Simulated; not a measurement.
# Sr4Sn2S8, PBE: a self-consistent calculation at fixed positions

Program: an electronic-structure code (development build), plane waves with its own PAW datasets. The cell is strained, with displaced atoms. It was generated, and needn't be a real material.

## Input

Lengths are in Å, energies in eV and positions fractional. Keys for the starting density, mixing and convergence are left out.

```yaml
crystal:
  lattice:
    - [-10.869706, -0.075685, 0.018615]
    - [-0.045867, -5.005238, 3.438566]
    - [0.032352, 5.148849, 3.643003]
  atoms:
    - { symbol: Sr, position: [0.999555, 0.241916, 0.243567] }
    - { symbol: Sr, position: [0.489374, 0.251523, 0.239512] }
    - { symbol: Sr, position: [0.762336, 0.414332, 0.858097] }
    - { symbol: Sr, position: [0.248116, 0.845307, 0.47878] }
    - { symbol: Sn, position: [0.764521, 0.908659, 0.418378] }
    - { symbol: Sn, position: [0.266665, 0.442331, 0.886101] }
    - { symbol: S, position: [0.925769, 0.098584, 0.668786] }
    - { symbol: S, position: [0.048183, 0.627567, 0.078724] }
    - { symbol: S, position: [0.53462, 0.101631, 0.636117] }
    - { symbol: S, position: [0.433884, 0.667804, 0.133789] }
    - { symbol: S, position: [0.757384, 0.50709, 0.366657] }
    - { symbol: S, position: [0.242375, 0.360858, 0.559649] }
    - { symbol: S, position: [0.770276, 0.980814, 0.084152] }
    - { symbol: S, position: [0.262427, 0.107832, 0.95667] }
kpoints:
  mp_grid: { grid: [2, 3, 3], shift: [0.0, 0.0, 0.0] }
magnetization:
  spin_polarized: false
scf:
  occupations: { method: fermi_dirac }
  lower_state_search: "off"
hamiltonian:
  pseudopotentials: { kind: paw }
  xc: pbe
basis:
  ecutwfc: 420
```

## Result

- Free energy: -33456.8056 eV per cell, -2389.7718 eV per atom (its zero depends on the PAW datasets)
- Energy extrapolated to zero smearing: -33456.8056 eV per cell
- Valence electrons: 116
- k-points at the start of the run: 10
- Spin: not polarised

Electrons near each atom are the smooth valence density's integral over a sphere (radii in Å: Sr 1.40, Sn 1.40, S 1.32). The spheres may overlap, only waves up to 11 Å⁻¹ are summed, and the values aren't ionic charges.

| Atom | Electrons |
|---|---|
| Sr 1 | 8.00 |
| Sr 2 | 7.99 |
| Sr 3 | 8.07 |
| Sr 4 | 8.01 |
| Sn 5 | 12.43 |
| Sn 6 | 12.91 |
| S 7 | 5.41 |
| S 8 | 5.23 |
| S 9 | 5.18 |
| S 10 | 5.32 |
| S 11 | 5.38 |
| S 12 | 5.85 |
| S 13 | 5.39 |
| S 14 | 5.51 |

Long-wave Fourier components of the smooth valence density, as its integral over the cell times exp(-iG·r), in electrons:

| h k l | d, Å | Re | Im |
|---|---|---|---|
| 1 0 0 | 10.869 | 1.21 | -0.80 |
| 0 0 1 | 5.918 | -0.08 | -9.50 |
| 0 1 0 | 5.698 | -0.25 | -14.6 |
| 2 0 0 | 5.434 | -26.6 | 11.0 |
| 1 0 -1 | 5.209 | -9.53 | -9.89 |
| 1 0 1 | 5.186 | 10.0 | -10.1 |
| 0 1 -1 | 5.074 | -25.7 | -0.94 |
| 1 1 0 | 5.071 | -3.03 | 13.9 |
| 1 -1 0 | 5.022 | 4.09 | 12.4 |
| 1 1 -1 | 4.624 | 0.54 | 0.33 |
| 1 -1 1 | 4.572 | 0.57 | -0.90 |
| 2 0 -1 | 4.013 | 4.37 | 15.9 |
| 2 0 1 | 3.992 | 4.44 | -12.2 |
| 2 1 0 | 3.955 | 4.78 | -8.50 |

This state isn't known to be the ground state.
